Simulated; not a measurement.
# Ba2WNiO6, r2SCAN: a self-consistent calculation at fixed positions

Program: an electronic-structure code (development build), plane waves with its own PAW datasets. The cell matches entry 1541639 of the Crystallography Open Database, at 1.016 times its volume per atom.

## Input

Lengths are in Å, energies in eV and positions fractional. Keys for the starting density, mixing and convergence are left out.

```yaml
crystal:
  lattice:
    - [0.0, 4.053607, 4.053607]
    - [4.053607, 0.0, 4.053607]
    - [4.053607, 4.053607, 0.0]
  atoms:
    - { symbol: Ba, position: [0.25, 0.25, 0.25] }
    - { symbol: Ba, position: [0.75, 0.75, 0.75] }
    - { symbol: W, position: [0.0, 0.0, 0.0] }
    - { symbol: Ni, position: [0.5, 0.5, 0.5] }
    - { symbol: O, position: [0.753, 0.247, 0.247] }
    - { symbol: O, position: [0.247, 0.753, 0.247] }
    - { symbol: O, position: [0.247, 0.753, 0.753] }
    - { symbol: O, position: [0.753, 0.247, 0.753] }
    - { symbol: O, position: [0.247, 0.247, 0.753] }
    - { symbol: O, position: [0.753, 0.753, 0.247] }
kpoints:
  mp_grid: { grid: [4, 4, 4], shift: [0.0, 0.0, 0.0] }
magnetization:
  spin_polarized: false
scf:
  occupations: { method: fermi_dirac }
  lower_state_search: "off"
hamiltonian:
  pseudopotentials: { kind: paw }
  xc: r2scan
basis:
  ecutwfc: 500
```

## Result

- Free energy: -31591.6476 eV per cell, -3159.1648 eV per atom (its zero depends on the PAW datasets)
- Energy extrapolated to zero smearing: -31591.5594 eV per cell
- Valence electrons: 88
- k-points at the start of the run: 8
- Spin: not polarised

Electrons near each atom are the smooth valence density's integral over a sphere (radii in Å: Ba 1.40, W 1.40, Ni 1.38, O 0.95). The spheres may overlap, only waves up to 11 Å⁻¹ are summed, and the values aren't ionic charges.

| Atom | Electrons |
|---|---|
| Ba 1 | 7.41 |
| Ba 2 | 7.41 |
| W 3 | 12.86 |
| Ni 4 | 17.72 |
| O 5 | 5.72 |
| O 6 | 5.72 |
| O 7 | 5.72 |
| O 8 | 5.72 |
| O 9 | 5.72 |
| O 10 | 5.72 |

Long-wave Fourier components of the smooth valence density, as its integral over the cell times exp(-iG·r), in electrons:

| h k l | d, Å | Re | Im |
|---|---|---|---|
| 0 0 1 | 4.681 | -4.93 | 0.00 |
| 0 1 0 | 4.681 | -4.93 | 0.00 |
| 1 0 0 | 4.681 | -4.93 | 0.00 |
| 1 1 1 | 4.681 | -4.93 | 0.00 |
| 0 1 1 | 4.054 | 24.1 | 0.00 |
| 1 0 1 | 4.054 | 24.1 | 0.00 |
| 1 1 0 | 4.054 | 24.1 | 0.00 |
| 0 1 -1 | 2.866 | 17.4 | 0.00 |
| 1 0 -1 | 2.866 | 17.4 | 0.00 |
| 1 1 2 | 2.866 | 17.4 | 0.00 |
| 1 2 1 | 2.866 | 17.4 | 0.00 |
| 1 -1 0 | 2.866 | 17.4 | 0.00 |
| 2 1 1 | 2.866 | 17.4 | 0.00 |
| 0 1 2 | 2.444 | -6.79 | 0.00 |

This state isn't known to be the ground state.
